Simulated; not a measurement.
# Rb8O16, r2SCAN: a self-consistent calculation at fixed positions

Program: an electronic-structure code (development build), plane waves with its own PAW datasets. The cell is disordered. It was generated, and needn't be a real material.

## Input

Lengths are in Å, energies in eV and positions fractional. Keys for the starting density, mixing and convergence are left out.

```yaml
crystal:
  lattice:
    - [8.470968, -0.079129, -0.973467]
    - [0.024159, 8.728846, 0.194165]
    - [0.024828, 0.107725, 6.95511]
  atoms:
    - { symbol: Rb, position: [0.847031, 0.119735, 0.821465] }
    - { symbol: Rb, position: [0.68576, 0.733433, 0.367355] }
    - { symbol: Rb, position: [0.472046, 0.262343, 0.565275] }
    - { symbol: Rb, position: [0.116632, 0.639386, 0.379693] }
    - { symbol: Rb, position: [0.460768, 0.046802, 0.044275] }
    - { symbol: Rb, position: [0.275682, 0.529168, 0.884506] }
    - { symbol: Rb, position: [0.818775, 0.331561, 0.275228] }
    - { symbol: Rb, position: [0.882263, 0.704162, 0.897255] }
    - { symbol: O, position: [0.478901, 0.496929, 0.278702] }
    - { symbol: O, position: [0.582962, 0.49827, 0.057498] }
    - { symbol: O, position: [0.1751, 0.26918, 0.145163] }
    - { symbol: O, position: [0.58719, 0.575546, 0.806569] }
    - { symbol: O, position: [0.864799, 0.514868, 0.58809] }
    - { symbol: O, position: [0.489921, 0.797708, 0.808938] }
    - { symbol: O, position: [0.367916, 0.872949, 0.575647] }
    - { symbol: O, position: [0.248365, 0.844646, 0.782171] }
    - { symbol: O, position: [0.000245, 0.371713, 0.692896] }
    - { symbol: O, position: [0.940073, 0.958078, 0.171137] }
    - { symbol: O, position: [0.368797, 0.795285, 0.25837] }
    - { symbol: O, position: [0.795477, 0.023965, 0.328283] }
    - { symbol: O, position: [0.38405, 0.326759, 0.179819] }
    - { symbol: O, position: [0.221338, 0.199122, 0.791933] }
    - { symbol: O, position: [0.165928, 0.350056, 0.564952] }
    - { symbol: O, position: [0.614468, 0.31746, 0.935505] }
kpoints:
  mp_grid: { grid: [2, 2, 3], shift: [0.5, 0.0, 0.0] }
magnetization:
  spin_polarized: false
scf:
  occupations: { method: fermi_dirac }
  lower_state_search: "off"
hamiltonian:
  pseudopotentials: { kind: paw }
  xc: r2scan
basis:
  ecutwfc: 500
```

## Result

- Free energy: -35276.5903 eV per cell, -1469.8579 eV per atom (its zero depends on the PAW datasets)
- Energy extrapolated to zero smearing: -35276.2991 eV per cell
- Valence electrons: 168
- k-points at the start of the run: 6
- Spin: not polarised

Electrons near each atom are the smooth valence density's integral over a sphere (radii in Å: Rb 1.40, O 0.95). The spheres may overlap, only waves up to 11 Å⁻¹ are summed, and the values aren't ionic charges.

| Atom | Electrons |
|---|---|
| Rb 1 | 7.46 |
| Rb 2 | 7.48 |
| Rb 3 | 7.49 |
| Rb 4 | 7.46 |
| Rb 5 | 7.49 |
| Rb 6 | 7.51 |
| Rb 7 | 7.50 |
| Rb 8 | 7.47 |
| O 9 | 5.32 |
| O 10 | 5.26 |
| O 11 | 5.23 |
| O 12 | 5.27 |
| O 13 | 5.40 |
| O 14 | 5.21 |
| O 15 | 5.17 |
| O 16 | 5.25 |
| O 17 | 5.28 |
| O 18 | 5.30 |
| O 19 | 5.31 |
| O 20 | 5.34 |
| O 21 | 5.28 |
| O 22 | 5.23 |
| O 23 | 5.28 |
| O 24 | 5.35 |

Long-wave Fourier components of the smooth valence density, as the integral over the cell of the density times exp(-iG·r), in electrons:

| h k l | d, Å | Re | Im |
|---|---|---|---|
| 0 1 0 | 8.725 | -18.9 | -6.48 |
| 1 0 0 | 8.475 | -15.1 | -3.86 |
| 0 0 1 | 6.909 | 8.19 | 3.02 |
| 1 -1 0 | 6.094 | 4.41 | 5.32 |
| 1 1 0 | 6.064 | 0.79 | -4.54 |
| 1 0 -1 | 5.670 | -19.5 | -2.06 |
| 0 1 1 | 5.516 | 4.55 | -7.50 |
| 0 1 -1 | 5.321 | 4.10 | -1.52 |
| 1 0 1 | 5.087 | -2.98 | 4.84 |
| 1 -1 -1 | 4.829 | 12.1 | 4.82 |
| 1 1 -1 | 4.683 | -2.54 | 13.7 |
| 1 1 1 | 4.441 | 26.0 | -4.53 |
| 0 2 0 | 4.362 | -10.0 | 12.6 |
| 1 -1 1 | 4.349 | 15.7 | -14.3 |

This state isn't known to be the ground state.
